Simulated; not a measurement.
# Mg2, HSE06: a self-consistent calculation at fixed positions

Program: an electronic-structure code (development build), plane waves with its own PAW datasets. The system is an isolated atom, molecule or cluster in a periodic box.

## Input

Lengths are in Å, energies in eV and positions fractional. Keys for the starting density, mixing and convergence are left out.

```yaml
crystal:
  lattice:
    - [12.553961, 0.0, 0.0]
    - [0.0, 12.553961, 0.0]
    - [0.0, 0.0, 12.553961]
  atoms:
    - { symbol: Mg, position: [0.5, 0.5, 0.386246445], spin: 1.0 }
    - { symbol: Mg, position: [0.5, 0.5, 0.613753555], spin: 1.0 }
kpoints:
  mp_grid: { grid: [1, 1, 1], shift: [0, 0, 0] }
magnetization:
  spin_polarized: true
scf:
  occupations: { method: fermi_dirac }
hamiltonian:
  pseudopotentials: { kind: paw }
  xc: hse06
basis:
  ecutwfc: 420
```

## Result

- Free energy: -3844.9831 eV per cell, -1922.4916 eV per atom (its zero depends on the PAW datasets)
- Valence electrons: 20
- k-points at the start of the run: 1
- Spin: collinear, with every site's spin moment under 0.01 μB

Electrons near each atom are the smooth valence density's integral over a sphere (radii in Å: Mg 1.40). The spheres may overlap, only waves up to 11 Å⁻¹ are summed, and the values aren't ionic charges.

| Atom | Electrons |
|---|---|
| Mg 1 | 8.75 |
| Mg 2 | 8.75 |

Long-wave Fourier components of the smooth valence density, as its integral over the cell times exp(-iG·r), in electrons:

| h k l | d, Å | Re | Im |
|---|---|---|---|
| 0 0 1 | 12.554 | -14.5 | 0.00 |
| 0 1 0 | 12.554 | -19.4 | 0.00 |
| 1 0 0 | 12.554 | -19.4 | 0.00 |
| 0 1 1 | 8.877 | 14.1 | 0.00 |
| 0 1 -1 | 8.877 | 14.1 | 0.00 |
| 1 0 1 | 8.877 | 14.1 | 0.00 |
| 1 0 -1 | 8.877 | 14.1 | 0.00 |
| 1 1 0 | 8.877 | 18.8 | 0.00 |
| 1 -1 0 | 8.877 | 18.8 | 0.00 |
| 1 1 1 | 7.248 | -13.8 | 0.00 |
| 1 1 -1 | 7.248 | -13.8 | 0.00 |
| 1 -1 1 | 7.248 | -13.8 | 0.00 |
| 1 -1 -1 | 7.248 | -13.8 | 0.00 |
| 0 0 2 | 6.277 | 2.39 | 0.00 |

This state isn't known to be the ground state.
